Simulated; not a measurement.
# C4O4, r2SCAN: a self-consistent calculation at fixed positions

Program: an electronic-structure code (development build), plane waves with its own PAW datasets. The cell is strained, with displaced atoms. It was generated, and needn't be a real material.

## Input

Lengths are in Å, energies in eV and positions fractional. Keys for the starting density, mixing and convergence are left out.

```yaml
crystal:
  lattice:
    - [5.85952849, -0.10853379, 0.01019995]
    - [-0.10853379, 5.83573721, 0.02331276]
    - [0.01019995, 0.02331276, 5.79946695]
  atoms:
    - { symbol: C, position: [0.95525889, 0.961564, 0.95712679] }
    - { symbol: C, position: [0.54880088, 0.05148752, 0.46070554] }
    - { symbol: C, position: [0.46769673, 0.5419014, 0.04854941] }
    - { symbol: C, position: [0.04840095, 0.45981185, 0.53334309] }
    - { symbol: O, position: [0.06132647, 0.05665021, 0.06208291] }
    - { symbol: O, position: [0.43034337, 0.92654085, 0.56058549] }
    - { symbol: O, position: [0.56820076, 0.42669172, 0.93092926] }
    - { symbol: O, position: [0.92900012, 0.55590616, 0.42972328] }
kpoints:
  mp_grid: { grid: [3, 3, 3], shift: [0.5, 0.5, 0.5] }
magnetization:
  spin_polarized: false
scf:
  occupations: { method: fermi_dirac }
  lower_state_search: "off"
hamiltonian:
  pseudopotentials: { kind: paw }
  xc: r2scan
basis:
  ecutwfc: 500
```

## Result

- Free energy: -3272.5544 eV per cell, -409.0693 eV per atom (its zero depends on the PAW datasets)
- Energy extrapolated to zero smearing: -3272.5544 eV per cell
- Valence electrons: 40
- k-points at the start of the run: 14
- Spin: not polarised

Electrons near each atom are the smooth valence density's integral over a sphere (radii in Å: C 1.06, O 0.95). The spheres may overlap, only waves up to 11 Å⁻¹ are summed, and the values aren't ionic charges.

| Atom | Electrons |
|---|---|
| C 1 | 5.39 |
| C 2 | 4.67 |
| C 3 | 4.68 |
| C 4 | 4.96 |
| O 5 | 6.24 |
| O 6 | 5.99 |
| O 7 | 5.99 |
| O 8 | 6.09 |

Long-wave Fourier components of the smooth valence density, as its integral over the cell times exp(-iG·r), in electrons:

| h k l | d, Å | Re | Im |
|---|---|---|---|
| 1 0 0 | 5.856 | 0.02 | 0.54 |
| 0 1 0 | 5.833 | -0.06 | -0.23 |
| 0 0 1 | 5.799 | -0.12 | -0.28 |
| 1 -1 0 | 4.212 | -0.17 | -4.59 |
| 0 1 1 | 4.129 | 0.70 | -3.89 |
| 1 0 1 | 4.128 | 0.38 | -4.00 |
| 1 0 -1 | 4.113 | 0.14 | 4.84 |
| 0 1 -1 | 4.096 | 0.42 | -4.59 |
| 1 1 0 | 4.058 | 0.80 | -4.44 |
| 1 -1 -1 | 3.413 | 23.0 | -0.04 |
| 1 -1 1 | 3.403 | 23.0 | -1.15 |
| 1 1 1 | 3.338 | 22.3 | 1.74 |
| 1 1 -1 | 3.312 | 22.6 | -0.64 |
| 2 0 0 | 2.928 | 18.2 | -0.03 |

This state isn't known to be the ground state.
